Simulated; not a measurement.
# Fe2C2O6, r2SCAN: a self-consistent calculation at fixed positions

Program: an electronic-structure code (development build), plane waves with its own PAW datasets. The cell matches entry 9016082 of the Crystallography Open Database, at 1.046 times its volume per atom.

## Input

Lengths are in Å, energies in eV and positions fractional. Keys for the starting density, mixing and convergence are left out.

```yaml
crystal:
  lattice:
    - [2.35996701, 1.36252822, 5.11579945]
    - [-2.35996701, 1.36252822, 5.11579945]
    - [0.0, -2.72505644, 5.11579945]
  atoms:
    - { symbol: Fe, position: [0.0, 0.0, 0.0] }
    - { symbol: Fe, position: [0.5, 0.5, 0.5] }
    - { symbol: C, position: [0.25, 0.25, 0.25] }
    - { symbol: C, position: [0.75, 0.75, 0.75] }
    - { symbol: O, position: [0.525, 0.975, 0.25] }
    - { symbol: O, position: [0.25, 0.525, 0.975] }
    - { symbol: O, position: [0.975, 0.25, 0.525] }
    - { symbol: O, position: [0.475, 0.025, 0.75] }
    - { symbol: O, position: [0.75, 0.475, 0.025] }
    - { symbol: O, position: [0.025, 0.75, 0.475] }
kpoints:
  mp_grid: { grid: [5, 5, 5], shift: [0.5, 0.5, 0.5] }
magnetization:
  spin_polarized: false
scf:
  occupations: { method: fermi_dirac }
  lower_state_search: "off"
hamiltonian:
  pseudopotentials: { kind: paw }
  xc: r2scan
basis:
  ecutwfc: 500
```

## Result

- Free energy: -12882.0664 eV per cell, -1288.2066 eV per atom (its zero depends on the PAW datasets)
- Energy extrapolated to zero smearing: -12882.0659 eV per cell
- Valence electrons: 76
- k-points at the start of the run: 19
- Spin: not polarised

Electrons near each atom are the smooth valence density's integral over a sphere (radii in Å: Fe 1.40, C 1.06, O 0.95). The spheres may overlap, only waves up to 11 Å⁻¹ are summed, and the values aren't ionic charges.

| Atom | Electrons |
|---|---|
| Fe 1 | 15.36 |
| Fe 2 | 15.36 |
| C 3 | 5.79 |
| C 4 | 5.79 |
| O 5 | 5.95 |
| O 6 | 5.95 |
| O 7 | 5.95 |
| O 8 | 5.95 |
| O 9 | 5.95 |
| O 10 | 5.95 |

Long-wave Fourier components of the smooth valence density, as its integral over the cell times exp(-iG·r), in electrons:

| h k l | d, Å | Re | Im |
|---|---|---|---|
| 0 1 1 | 3.608 | 13.3 | 0.00 |
| 1 0 1 | 3.608 | 13.3 | 0.00 |
| 1 1 0 | 3.608 | 13.3 | 0.00 |
| 2 1 1 | 2.797 | 31.2 | 0.00 |
| 1 1 2 | 2.797 | 31.2 | 0.00 |
| 1 2 1 | 2.797 | 31.2 | 0.00 |
| 2 2 2 | 2.558 | -6.38 | 0.00 |
| 0 1 -1 | 2.360 | 13.0 | 0.00 |
| 1 0 -1 | 2.360 | 13.0 | 0.00 |
| 1 -1 0 | 2.360 | 13.0 | 0.00 |
| 0 1 2 | 2.143 | -15.0 | 0.00 |
| 1 0 2 | 2.143 | 15.0 | 0.00 |
| 1 2 0 | 2.143 | -15.0 | 0.00 |
| 2 0 1 | 2.143 | -15.0 | 0.00 |

This state isn't known to be the ground state.
